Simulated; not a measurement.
# Sn, PBE: a self-consistent calculation at fixed positions

Program: an electronic-structure code (development build), plane waves with its own PAW datasets. The cell is a known structure type with other elements put in, at an estimated volume. It was generated, and needn't be a real material.

## Input

Lengths are in Å, energies in eV and positions fractional. Keys for the starting density, mixing and convergence are left out.

```yaml
crystal:
  lattice:
    - [0.0, 2.335408, 2.335408]
    - [2.335408, 0.0, 2.335408]
    - [2.335408, 2.335408, 0.0]
  atoms:
    - { symbol: Sn, position: [0.0, 0.0, 0.0] }
kpoints:
  mp_grid: { grid: [7, 7, 7], shift: [0.0, 0.0, 0.0] }
magnetization:
  spin_polarized: false
scf:
  occupations: { method: fermi_dirac }
  lower_state_search: "off"
hamiltonian:
  pseudopotentials: { kind: paw }
  xc: pbe
basis:
  ecutwfc: 420
```

## Result

- Free energy: -6024.1097 eV per cell, -6024.1097 eV per atom (its zero depends on the PAW datasets)
- Energy extrapolated to zero smearing: -6024.1018 eV per cell
- Valence electrons: 14
- k-points at the start of the run: 20
- Spin: not polarised

Electrons near each atom are the smooth valence density's integral over a sphere (radii in Å: Sn 1.40). The spheres may overlap, only waves up to 11 Å⁻¹ are summed, and the values aren't ionic charges.

| Atom | Electrons |
|---|---|
| Sn 1 | 12.17 |

Long-wave Fourier components of the smooth valence density, as its integral over the cell times exp(-iG·r), in electrons:

| h k l | d, Å | Re | Im |
|---|---|---|---|
| 0 0 1 | 2.697 | 7.36 | 0.00 |
| 0 1 0 | 2.697 | 7.36 | 0.00 |
| 1 0 0 | 2.697 | 7.36 | 0.00 |
| 1 1 1 | 2.697 | 7.36 | 0.00 |
| 0 1 1 | 2.335 | 6.31 | 0.00 |
| 1 0 1 | 2.335 | 6.31 | 0.00 |
| 1 1 0 | 2.335 | 6.31 | 0.00 |
| 0 1 -1 | 1.651 | 3.92 | 0.00 |
| 1 0 -1 | 1.651 | 3.92 | 0.00 |
| 1 1 2 | 1.651 | 3.92 | 0.00 |
| 1 2 1 | 1.651 | 3.92 | 0.00 |
| 1 -1 0 | 1.651 | 3.92 | 0.00 |
| 2 1 1 | 1.651 | 3.92 | 0.00 |
| 0 1 2 | 1.408 | 2.87 | 0.00 |

This state isn't known to be the ground state.
